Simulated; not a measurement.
# Mn3ZnN, r2SCAN: a self-consistent calculation at fixed positions

Program: an electronic-structure code (development build), plane waves with its own PAW datasets. The cell is disordered. It was generated, and needn't be a real material.

## Input

Lengths are in Å, energies in eV and positions fractional. Keys for the starting density, mixing and convergence are left out.

```yaml
crystal:
  lattice:
    - [4.024002, -0.772218, -1.211265]
    - [-0.360283, 3.993702, 0.058501]
    - [-0.079399, -0.550075, 3.992375]
  atoms:
    - { symbol: Mn, position: [0.360796, 0.965323, 0.152011] }
    - { symbol: Mn, position: [0.718092, 0.14653, 0.793323] }
    - { symbol: Mn, position: [0.701056, 0.601749, 0.425488] }
    - { symbol: Zn, position: [0.084184, 0.268072, 0.446004] }
    - { symbol: "N", position: [0.850141, 0.682246, 0.983586] }
kpoints:
  mp_grid: { grid: [5, 5, 5], shift: [0.0, 0.0, 0.0] }
magnetization:
  spin_polarized: false
scf:
  occupations: { method: fermi_dirac }
  lower_state_search: "off"
hamiltonian:
  pseudopotentials: { kind: paw }
  xc: r2scan
basis:
  ecutwfc: 500
```

## Result

- Free energy: -15418.1973 eV per cell, -3083.6395 eV per atom (its zero depends on the PAW datasets)
- Energy extrapolated to zero smearing: -15418.0705 eV per cell
- Valence electrons: 62
- k-points at the start of the run: 63
- Spin: not polarised

Electrons near each atom are the smooth valence density's integral over a sphere (radii in Å: Mn 1.40, Zn 1.40, N 1.02). The spheres may overlap, only waves up to 11 Å⁻¹ are summed, and the values aren't ionic charges.

| Atom | Electrons |
|---|---|
| Mn 1 | 14.69 |
| Mn 2 | 14.86 |
| Mn 3 | 14.88 |
| Zn 4 | 11.62 |
| N 5 | 4.78 |

Long-wave Fourier components of the smooth valence density, as its integral over the cell times exp(-iG·r), in electrons:

| h k l | d, Å | Re | Im |
|---|---|---|---|
| 1 0 0 | 3.898 | -3.15 | 12.2 |
| 0 0 1 | 3.790 | -5.70 | -6.38 |
| 0 1 0 | 3.778 | 6.48 | -5.76 |
| 1 0 -1 | 3.297 | 7.54 | -7.09 |
| 1 -1 0 | 3.280 | -4.35 | -3.33 |
| 0 1 -1 | 3.008 | 4.99 | 2.77 |
| 1 -1 -1 | 2.596 | -6.32 | -0.11 |
| 0 1 1 | 2.433 | 20.6 | 5.37 |
| 1 1 -1 | 2.385 | 21.7 | -0.58 |
| 1 -1 1 | 2.378 | -21.8 | -12.1 |
| 1 1 0 | 2.365 | -8.08 | -14.7 |
| 1 0 1 | 2.365 | -17.1 | -1.24 |
| 2 0 -1 | 2.016 | -5.52 | 18.4 |
| 2 -1 0 | 2.010 | 7.93 | 10.8 |

This state isn't known to be the ground state.
